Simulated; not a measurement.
# N2SnOPH7, r2SCAN: a self-consistent calculation at fixed positions

Program: an electronic-structure code (development build), plane waves with its own PAW datasets. The system is an isolated atom, molecule or cluster in a periodic box.

## Input

Lengths are in Å, energies in eV and positions fractional. Keys for the starting density, mixing and convergence are left out.

```yaml
crystal:
  lattice:
    - [13.751168, 0.0, 0.0]
    - [0.0, 13.375726, 0.0]
    - [0.0, 0.0, 14.291185]
  atoms:
    - { symbol: "N", position: [0.620907418, 0.461145232, 0.6223246] }
    - { symbol: Sn, position: [0.511374341, 0.561837009, 0.588182667] }
    - { symbol: O, position: [0.413033242, 0.479365887, 0.502081538] }
    - { symbol: "N", position: [0.469070095, 0.428515031, 0.45191012] }
    - { symbol: P, position: [0.423539178, 0.430219014, 0.334587925] }
    - { symbol: H, position: [0.679257795, 0.514494052, 0.636098001] }
    - { symbol: H, position: [0.64190791, 0.432870296, 0.559220277] }
    - { symbol: H, position: [0.444658262, 0.582927016, 0.691377593] }
    - { symbol: H, position: [0.546965845, 0.670254915, 0.541385475] }
    - { symbol: H, position: [0.456651451, 0.358418009, 0.473555572] }
    - { symbol: H, position: [0.320742205, 0.43384371, 0.36446099] }
    - { symbol: H, position: [0.428134021, 0.329745085, 0.308622407] }
kpoints:
  mp_grid: { grid: [1, 1, 1], shift: [0.0, 0.0, 0.0] }
magnetization:
  spin_polarized: false
scf:
  occupations: { method: fermi_dirac }
  lower_state_search: "off"
hamiltonian:
  pseudopotentials: { kind: paw }
  xc: r2scan
basis:
  ecutwfc: 500
```

## Result

- Free energy: -8243.4015 eV per cell, -686.9501 eV per atom (its zero depends on the PAW datasets)
- Energy extrapolated to zero smearing: -8243.4015 eV per cell
- Valence electrons: 42
- k-points at the start of the run: 1
- Spin: not polarised

Electrons near each atom are the smooth valence density's integral over a sphere (radii in Å: N 1.02, Sn 1.40, O 0.95, P 1.39, H 0.66). The spheres may overlap, only waves up to 11 Å⁻¹ are summed, and the values aren't ionic charges.

| Atom | Electrons |
|---|---|
| N 1 | 5.18 |
| Sn 2 | 12.48 |
| O 3 | 6.07 |
| N 4 | 5.90 |
| P 5 | 5.18 |
| H 6 | 0.84 |
| H 7 | 0.96 |
| H 8 | 0.64 |
| H 9 | 0.68 |
| H 10 | 1.02 |
| H 11 | 0.71 |
| H 12 | 0.77 |

Long-wave Fourier components of the smooth valence density, as its integral over the cell times exp(-iG·r), in electrons:

| h k l | d, Å | Re | Im |
|---|---|---|---|
| 0 0 1 | 14.291 | -32.8 | 5.47 |
| 1 0 0 | 13.751 | -36.3 | -1.94 |
| 0 1 0 | 13.376 | -37.0 | -2.00 |
| 1 0 1 | 9.909 | 22.0 | -3.38 |
| 1 0 -1 | 9.909 | 35.2 | 6.29 |
| 0 1 1 | 9.766 | 23.5 | -4.60 |
| 0 1 -1 | 9.766 | 34.8 | 6.54 |
| 1 1 0 | 9.588 | 30.0 | 2.41 |
| 1 -1 0 | 9.588 | 33.8 | 0.63 |
| 1 1 1 | 7.962 | -12.8 | 5.34 |
| 1 1 -1 | 7.962 | -35.0 | -8.43 |
| 1 -1 1 | 7.962 | -26.2 | 1.74 |
| 1 -1 -1 | 7.962 | -27.2 | -3.92 |
| 0 0 2 | 7.146 | 13.7 | -10.4 |

This state isn't known to be the ground state.
